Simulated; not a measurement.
# Sr2MoTaO6, PBEsol: a self-consistent calculation at fixed positions

Program: an electronic-structure code (development build), plane waves with its own PAW datasets. The cell is a known structure type with other elements put in, then strained and with its atoms displaced. It was generated, and needn't be a real material.

## Input

Lengths are in Å, energies in eV and positions fractional. Keys for the starting density, mixing and convergence are left out.

```yaml
crystal:
  lattice:
    - [0.030011, 5.604167, -0.022564]
    - [5.630269, 0.030011, -0.027386]
    - [2.84957, 2.833098, -4.017508]
  atoms:
    - { symbol: Sr, position: [0.738989, 0.251105, 0.502762] }
    - { symbol: Sr, position: [0.252844, 0.760521, 0.500065] }
    - { symbol: Mo, position: [0.485817, 0.486422, 0.011309] }
    - { symbol: Ta, position: [0.00728, 0.006811, 0.989609] }
    - { symbol: O, position: [0.23495, 0.235905, 0.532211] }
    - { symbol: O, position: [0.775775, 0.764302, 0.47419] }
    - { symbol: O, position: [0.247204, 0.244871, 0.009205] }
    - { symbol: O, position: [0.256539, 0.775997, 0.982061] }
    - { symbol: O, position: [0.759165, 0.751854, 0.000254] }
    - { symbol: O, position: [0.753832, 0.24529, 0.995691] }
kpoints:
  mp_grid: { grid: [4, 4, 5], shift: [0.0, 0.0, 0.5] }
magnetization:
  spin_polarized: false
scf:
  occupations: { method: fermi_dirac }
  lower_state_search: "off"
hamiltonian:
  pseudopotentials: { kind: paw }
  xc: pbesol
basis:
  ecutwfc: 420
```

## Result

- Free energy: -25064.7486 eV per cell, -2506.4749 eV per atom (its zero depends on the PAW datasets)
- Energy extrapolated to zero smearing: -25064.6697 eV per cell
- Valence electrons: 83
- k-points at the start of the run: 42
- Spin: not polarised

Electrons near each atom are the smooth valence density's integral over a sphere (radii in Å: Sr 1.40, Mo 1.40, Ta 1.40, O 0.95). The spheres may overlap, only waves up to 11 Å⁻¹ are summed, and the values aren't ionic charges.

| Atom | Electrons |
|---|---|
| Sr 1 | 8.04 |
| Sr 2 | 8.04 |
| Mo 3 | 13.17 |
| Ta 4 | 12.69 |
| O 5 | 5.83 |
| O 6 | 5.74 |
| O 7 | 5.79 |
| O 8 | 5.79 |
| O 9 | 5.73 |
| O 10 | 5.77 |

Long-wave Fourier components of the smooth valence density, as its integral over the cell times exp(-iG·r), in electrons:

| h k l | d, Å | Re | Im |
|---|---|---|---|
| 0 1 1 | 4.622 | 0.02 | 0.05 |
| 1 0 1 | 4.604 | 0.33 | -0.03 |
| 0 1 0 | 4.580 | 1.47 | -1.31 |
| 1 0 0 | 4.570 | -0.07 | -1.36 |
| 1 1 1 | 3.993 | 16.2 | 0.59 |
| 0 0 1 | 3.992 | 16.3 | 0.59 |
| 1 -1 0 | 3.951 | 16.2 | -1.76 |
| 1 1 2 | 2.841 | 13.4 | 1.85 |
| 0 2 1 | 2.815 | 13.2 | 0.34 |
| 1 -1 -1 | 2.810 | 13.2 | 1.15 |
| 1 -1 1 | 2.807 | 13.2 | -0.61 |
| 1 1 0 | 2.806 | 13.0 | 0.15 |
| 2 0 1 | 2.802 | 12.9 | 0.78 |
| 1 2 2 | 2.417 | 0.73 | -0.79 |

This state isn't known to be the ground state.
